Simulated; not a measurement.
# Ir2Cu2Se10K2, r2SCAN: a self-consistent calculation at fixed positions

Program: an electronic-structure code (development build), plane waves with its own PAW datasets. The cell is a known structure type with other elements put in, then strained and with its atoms displaced. It was generated, and needn't be a real material.

## Input

Lengths are in Å, energies in eV and positions fractional. Keys for the starting density, mixing and convergence are left out.

```yaml
crystal:
  lattice:
    - [6.28445, -0.052118, 0.016864]
    - [-0.061642, 7.48315, -0.079956]
    - [-1.924614, -0.079088, 8.894164]
  atoms:
    - { symbol: Ir, position: [0.487566, 0.02161, 0.492313] }
    - { symbol: Ir, position: [0.499971, 0.498688, 0.502123] }
    - { symbol: Cu, position: [0.142136, 0.245958, 0.646225] }
    - { symbol: Cu, position: [0.845221, 0.740322, 0.370693] }
    - { symbol: Se, position: [0.697003, 0.239999, 0.635973] }
    - { symbol: Se, position: [0.280015, 0.754425, 0.380788] }
    - { symbol: Se, position: [0.780922, 0.196665, 0.914786] }
    - { symbol: Se, position: [0.320383, 0.78334, 0.072756] }
    - { symbol: Se, position: [0.058822, 0.774677, 0.647612] }
    - { symbol: Se, position: [0.944429, 0.284303, 0.335109] }
    - { symbol: Se, position: [0.307993, 0.972514, 0.707488] }
    - { symbol: Se, position: [0.696815, 0.45984, 0.28119] }
    - { symbol: Se, position: [0.733417, 0.970344, 0.278613] }
    - { symbol: Se, position: [0.321519, 0.538115, 0.734452] }
    - { symbol: K, position: [0.285731, 0.28993, 0.045061] }
    - { symbol: K, position: [0.713095, 0.752366, 0.965994] }
kpoints:
  mp_grid: { grid: [3, 3, 2], shift: [0.5, 0.0, 0.5] }
magnetization:
  spin_polarized: false
scf:
  occupations: { method: methfessel_paxton, width: 0.0874 }
  lower_state_search: "off"
hamiltonian:
  pseudopotentials: { kind: paw }
  xc: r2scan
basis:
  ecutwfc: 500
```

## Result

- Free energy: -95025.9770 eV per cell, -5939.1236 eV per atom (its zero depends on the PAW datasets)
- Energy extrapolated to zero smearing: -95025.9764 eV per cell
- Valence electrons: 250
- k-points at the start of the run: 9
- Spin: not polarised

Electrons near each atom are the smooth valence density's integral over a sphere (radii in Å: Ir 1.40, Cu 1.40, Se 1.40, K 1.40). The spheres may overlap, only waves up to 11 Å⁻¹ are summed, and the values aren't ionic charges.

| Atom | Electrons |
|---|---|
| Ir 1 | 15.97 |
| Ir 2 | 15.81 |
| Cu 3 | 18.34 |
| Cu 4 | 18.98 |
| Se 5 | 15.21 |
| Se 6 | 14.99 |
| Se 7 | 14.88 |
| Se 8 | 14.82 |
| Se 9 | 15.24 |
| Se 10 | 15.28 |
| Se 11 | 15.38 |
| Se 12 | 15.48 |
| Se 13 | 15.30 |
| Se 14 | 15.01 |
| K 15 | 7.81 |
| K 16 | 7.86 |

Long-wave Fourier components of the smooth valence density, as its integral over the cell times exp(-iG·r), in electrons:

| h k l | d, Å | Re | Im |
|---|---|---|---|
| 0 0 1 | 8.898 | -61.8 | 1.28 |
| 0 1 0 | 7.481 | 6.32 | 3.78 |
| 1 0 0 | 6.145 | -13.5 | 1.48 |
| 0 1 -1 | 5.787 | -23.7 | -7.20 |
| 0 1 1 | 5.667 | 29.5 | 4.91 |
| 1 0 -1 | 5.638 | -43.2 | 2.86 |
| 1 -1 0 | 4.797 | -22.5 | 7.35 |
| 1 1 0 | 4.701 | 27.5 | -6.57 |
| 1 0 1 | 4.624 | 45.5 | 0.32 |
| 1 -1 -1 | 4.514 | -6.22 | 20.4 |
| 1 1 -1 | 4.491 | 13.9 | -13.5 |
| 0 0 2 | 4.449 | -12.3 | 1.25 |
| 1 0 -2 | 4.026 | 25.4 | -11.2 |
| 1 -1 1 | 3.981 | 1.08 | 16.3 |

This state isn't known to be the ground state.
